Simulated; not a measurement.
# Ir2Li2Sn8, a composed functional: a self-consistent calculation at fixed positions

Program: an electronic-structure code (development build), plane waves with its own PAW datasets. The cell is strained, with displaced atoms. It was generated, and needn't be a real material.

## Input

Lengths are in Å, energies in eV and positions fractional. Keys for the starting density, mixing and convergence are left out.

```yaml
crystal:
  lattice:
    - [-0.121885, 6.646502, 0.09756]
    - [6.969148, -0.121885, 0.032809]
    - [3.395392, 3.178337, -5.590072]
  atoms:
    - { symbol: Ir, position: [0.254505, 0.252207, 0.497351] }
    - { symbol: Ir, position: [0.750544, 0.747729, 0.500554] }
    - { symbol: Li, position: [0.010527, 0.00993, 0.980164] }
    - { symbol: Li, position: [0.507164, 0.497399, 0.994065] }
    - { symbol: Sn, position: [0.717772, 0.512372, 0.258633] }
    - { symbol: Sn, position: [0.525455, 0.015666, 0.27036] }
    - { symbol: Sn, position: [0.033487, 0.212896, 0.259885] }
    - { symbol: Sn, position: [0.20866, 0.706075, 0.268234] }
    - { symbol: Sn, position: [0.797907, 0.298096, 0.725606] }
    - { symbol: Sn, position: [0.973648, 0.796079, 0.716816] }
    - { symbol: Sn, position: [0.47911, 0.976837, 0.726279] }
    - { symbol: Sn, position: [0.283741, 0.468551, 0.741419] }
kpoints:
  mp_grid: { grid: [3, 3, 3], shift: [0.0, 0.0, 0.5] }
magnetization:
  spin_polarized: false
scf:
  occupations: { method: fermi_dirac, width: 0.0324 }
  lower_state_search: "off"
hamiltonian:
  pseudopotentials: { kind: paw }
  xc: { exchange: { rpbe: 0.23, rpw86: 0.77 }, correlation: pbesol }
basis:
  ecutwfc: 420
```

## Result

- Free energy: -73029.7495 eV per cell, -6085.8125 eV per atom (its zero depends on the PAW datasets)
- Energy extrapolated to zero smearing: -73029.7454 eV per cell
- Valence electrons: 152
- k-points at the start of the run: 14
- Spin: not polarised

Electrons near each atom are the smooth valence density's integral over a sphere (radii in Å: Ir 1.40, Li 1.40, Sn 1.40). The spheres may overlap, only waves up to 11 Å⁻¹ are summed, and the values aren't ionic charges.

| Atom | Electrons |
|---|---|
| Ir 1 | 15.89 |
| Ir 2 | 15.89 |
| Li 3 | 2.77 |
| Li 4 | 2.80 |
| Sn 5 | 12.26 |
| Sn 6 | 12.27 |
| Sn 7 | 12.30 |
| Sn 8 | 12.27 |
| Sn 9 | 12.27 |
| Sn 10 | 12.30 |
| Sn 11 | 12.27 |
| Sn 12 | 12.28 |

Long-wave Fourier components of the smooth valence density, as its integral over the cell times exp(-iG·r), in electrons:

| h k l | d, Å | Re | Im |
|---|---|---|---|
| 0 1 0 | 5.958 | -0.99 | -1.13 |
| 0 1 1 | 5.903 | -1.55 | -0.82 |
| 1 0 0 | 5.802 | 1.13 | -0.34 |
| 1 0 1 | 5.653 | -0.81 | -0.32 |
| 0 0 1 | 5.653 | -34.9 | -0.10 |
| 1 -1 0 | 4.896 | 5.12 | -0.02 |
| 1 1 1 | 4.722 | 6.10 | -1.89 |
| 1 -1 -1 | 3.728 | -15.8 | -0.03 |
| 1 1 0 | 3.676 | -19.2 | -0.67 |
| 1 -1 1 | 3.674 | -16.2 | 2.79 |
| 1 1 2 | 3.575 | -16.6 | 1.19 |
| 0 2 1 | 3.483 | -0.61 | -0.87 |
| 0 1 -1 | 3.329 | -1.16 | -1.56 |
| 2 0 1 | 3.321 | -3.64 | -0.58 |

This state isn't known to be the ground state.
